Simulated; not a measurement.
# NiCl, HSE06: a self-consistent calculation at fixed positions

Program: an electronic-structure code (development build), plane waves with its own PAW datasets. The cell is a known structure type with other elements put in, at an estimated volume. It was generated, and needn't be a real material.

## Input

Lengths are in Å, energies in eV and positions fractional. Keys for the starting density, mixing and convergence are left out.

```yaml
crystal:
  lattice:
    - [0.0, 2.57795892, 2.57795892]
    - [2.57795892, 0.0, 2.57795892]
    - [2.57795892, 2.57795892, 0.0]
  atoms:
    - { symbol: Ni, position: [0.5, 0.5, 0.5], spin: 2.0 }
    - { symbol: Cl, position: [0.0, 0.0, 0.0], spin: 0.0 }
kpoints:
  mp_grid: { grid: [6, 6, 6], shift: [0, 0, 0] }
magnetization:
  spin_polarized: true
scf:
  occupations: { method: gaussian, width: 0.0128 }
hamiltonian:
  pseudopotentials: { kind: paw }
  xc: hse06
basis:
  ecutwfc: 420
```

## Result

- Free energy: -6918.8328 eV per cell, -3459.4164 eV per atom (its zero depends on the PAW datasets)
- Energy extrapolated to zero smearing: -6918.8328 eV per cell
- Valence electrons: 25
- k-points at the start of the run: 16
- Spin: collinear
- Total spin moment of the cell: about 1.0 μB

Electrons near each atom are the smooth valence density's integral over a sphere (radii in Å: Ni 1.38, Cl 1.28). The spheres may overlap, only waves up to 11 Å⁻¹ are summed, and the values aren't ionic charges. The spin moments are the program's own, from other spheres that don't overlap.

| Atom | Electrons | Spin moment, μB |
|---|---|---|
| Ni 1 | 17.09 | 0.96 |
| Cl 2 | 6.29 | 0.03 |

Long-wave Fourier components of the smooth valence density, as its integral over the cell times exp(-iG·r), in electrons:

| h k l | d, Å | Re | Im |
|---|---|---|---|
| 0 0 1 | 2.977 | -10.1 | 0.00 |
| 0 1 0 | 2.977 | -10.1 | 0.00 |
| 1 0 0 | 2.977 | -10.1 | 0.00 |
| 1 1 1 | 2.977 | -10.1 | 0.00 |
| 0 1 1 | 2.578 | 15.3 | 0.00 |
| 1 0 1 | 2.578 | 15.3 | 0.00 |
| 1 1 0 | 2.578 | 15.5 | 0.00 |
| 0 1 -1 | 1.823 | 10.9 | 0.00 |
| 1 0 -1 | 1.823 | 10.9 | 0.00 |
| 1 1 2 | 1.823 | 10.7 | 0.00 |
| 1 2 1 | 1.823 | 10.9 | 0.00 |
| 1 -1 0 | 1.823 | 10.7 | 0.00 |
| 2 1 1 | 1.823 | 10.9 | 0.00 |
| 1 1 -1 | 1.555 | -8.18 | 0.00 |

This state isn't known to be the ground state.
